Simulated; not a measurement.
# Y2B2Br7, PBE: a self-consistent calculation at fixed positions

Program: an electronic-structure code (development build), plane waves with its own PAW datasets. The cell is a known structure type with other elements put in, then strained and with its atoms displaced. It was generated, and needn't be a real material.

## Input

Lengths are in Å, energies in eV and positions fractional. Keys for the starting density, mixing and convergence are left out.

```yaml
crystal:
  lattice:
    - [4.408813, 5.753048, -0.000193]
    - [4.40857, -5.752862, 0.000548]
    - [1.230448, 0.000408, -5.930763]
  atoms:
    - { symbol: "Y", position: [0.299738, 0.701263, 0.981365] }
    - { symbol: "Y", position: [0.696903, 0.299642, 0.994819] }
    - { symbol: B, position: [0.214761, 0.221597, 0.59879] }
    - { symbol: B, position: [0.781645, 0.782105, 0.393462] }
    - { symbol: Br, position: [0.004228, 0.996148, 0.507256] }
    - { symbol: Br, position: [0.373674, 0.370057, 0.278343] }
    - { symbol: Br, position: [0.620751, 0.631803, 0.723775] }
    - { symbol: Br, position: [0.373708, 0.09129, 0.777653] }
    - { symbol: Br, position: [0.92128, 0.615769, 0.214133] }
    - { symbol: Br, position: [0.620911, 0.908264, 0.223453] }
    - { symbol: Br, position: [0.094849, 0.388015, 0.774773] }
kpoints:
  mp_grid: { grid: [3, 3, 3], shift: [0.5, 0.5, 0.5] }
magnetization:
  spin_polarized: false
scf:
  occupations: { method: fermi_dirac }
  lower_state_search: "off"
hamiltonian:
  pseudopotentials: { kind: paw }
  xc: pbe
basis:
  ecutwfc: 420
```

## Result

- Free energy: -27494.1598 eV per cell, -2499.4691 eV per atom (its zero depends on the PAW datasets)
- Energy extrapolated to zero smearing: -27494.0405 eV per cell
- Valence electrons: 77
- k-points at the start of the run: 14
- Spin: not polarised

Electrons near each atom are the smooth valence density's integral over a sphere (radii in Å: Y 1.40, B 1.15, Br 1.40). The spheres may overlap, only waves up to 11 Å⁻¹ are summed, and the values aren't ionic charges.

| Atom | Electrons |
|---|---|
| Y 1 | 8.90 |
| Y 2 | 8.86 |
| B 3 | 2.99 |
| B 4 | 2.88 |
| Br 5 | 6.26 |
| Br 6 | 6.18 |
| Br 7 | 6.18 |
| Br 8 | 6.27 |
| Br 9 | 6.22 |
| Br 10 | 6.26 |
| Br 11 | 6.27 |

Long-wave Fourier components of the smooth valence density, as its integral over the cell times exp(-iG·r), in electrons:

| h k l | d, Å | Re | Im |
|---|---|---|---|
| 1 0 0 | 6.906 | -5.59 | -1.00 |
| 0 1 0 | 6.906 | -5.72 | 0.34 |
| 0 0 1 | 5.931 | 9.90 | 1.52 |
| 1 -1 0 | 5.753 | 1.84 | -0.03 |
| 1 0 1 | 4.911 | -1.01 | -0.09 |
| 0 1 1 | 4.911 | -3.01 | -0.06 |
| 1 1 0 | 4.317 | -2.58 | 0.51 |
| 0 1 -1 | 4.176 | -13.9 | 0.40 |
| 1 0 -1 | 4.176 | -15.4 | 0.58 |
| 1 -1 1 | 4.130 | -21.5 | -0.64 |
| 1 -1 -1 | 4.129 | -20.4 | -0.07 |
| 1 1 1 | 3.886 | 20.8 | 1.46 |
| 2 -1 0 | 3.505 | 6.85 | -0.51 |
| 1 -2 0 | 3.505 | 9.11 | -0.12 |

This state isn't known to be the ground state.
